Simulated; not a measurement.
# Li4In2Zr, PBE: a self-consistent calculation at fixed positions

Program: an electronic-structure code (development build), plane waves with its own PAW datasets. The cell is a known structure type with other elements put in, then strained and with its atoms displaced. It was generated, and needn't be a real material.

## Input

Lengths are in Å, energies in eV and positions fractional. Keys for the starting density, mixing and convergence are left out.

```yaml
crystal:
  lattice:
    - [5.051135, 0.000587, 0.048261]
    - [-2.52506, 4.35802, -0.023539]
    - [-2.463445, 1.453354, 6.406394]
  atoms:
    - { symbol: Li, position: [0.742472, 0.163134, 0.366906] }
    - { symbol: Li, position: [0.248906, 0.806297, 0.640178] }
    - { symbol: Li, position: [0.894503, 0.060549, 0.776355] }
    - { symbol: Li, position: [0.090317, 0.918685, 0.2086] }
    - { symbol: In, position: [0.632332, 0.324938, 0.888509] }
    - { symbol: In, position: [0.361286, 0.627441, 0.11474] }
    - { symbol: Zr, position: [0.524736, 0.47881, 0.488098] }
kpoints:
  mp_grid: { grid: [4, 4, 3], shift: [0.5, 0.5, 0.5] }
magnetization:
  spin_polarized: false
scf:
  occupations: { method: fermi_dirac }
  lower_state_search: "off"
hamiltonian:
  pseudopotentials: { kind: paw }
  xc: pbe
basis:
  ecutwfc: 420
```

## Result

- Free energy: -16196.3873 eV per cell, -2313.7696 eV per atom (its zero depends on the PAW datasets)
- Energy extrapolated to zero smearing: -16196.3300 eV per cell
- Valence electrons: 50
- k-points at the start of the run: 24
- Spin: not polarised

Electrons near each atom are the smooth valence density's integral over a sphere (radii in Å: Li 1.40, In 1.40, Zr 1.40). The spheres may overlap, only waves up to 11 Å⁻¹ are summed, and the values aren't ionic charges.

| Atom | Electrons |
|---|---|
| Li 1 | 2.71 |
| Li 2 | 2.68 |
| Li 3 | 2.63 |
| Li 4 | 2.61 |
| In 5 | 11.56 |
| In 6 | 11.66 |
| Zr 7 | 10.19 |

Long-wave Fourier components of the smooth valence density, as its integral over the cell times exp(-iG·r), in electrons:

| h k l | d, Å | Re | Im |
|---|---|---|---|
| 0 0 1 | 6.429 | 4.72 | -0.81 |
| 1 0 0 | 4.278 | -17.4 | 1.17 |
| 0 1 0 | 4.251 | -13.3 | -2.32 |
| 1 -1 -1 | 4.247 | -17.6 | 4.43 |
| 1 -1 0 | 4.005 | 1.38 | -1.42 |
| 0 1 1 | 3.972 | 7.66 | 1.83 |
| 1 0 -1 | 3.956 | 7.35 | -1.91 |
| 1 0 1 | 3.266 | -8.26 | -0.80 |
| 0 1 -1 | 3.233 | -8.60 | -1.96 |
| 0 0 2 | 3.215 | 4.29 | 0.56 |
| 1 -1 -2 | 3.212 | -8.44 | -0.96 |
| 1 -1 1 | 2.916 | 1.86 | -0.18 |
| 0 1 2 | 2.889 | 5.74 | -0.42 |
| 1 0 -2 | 2.868 | 5.82 | 2.37 |

This state isn't known to be the ground state.
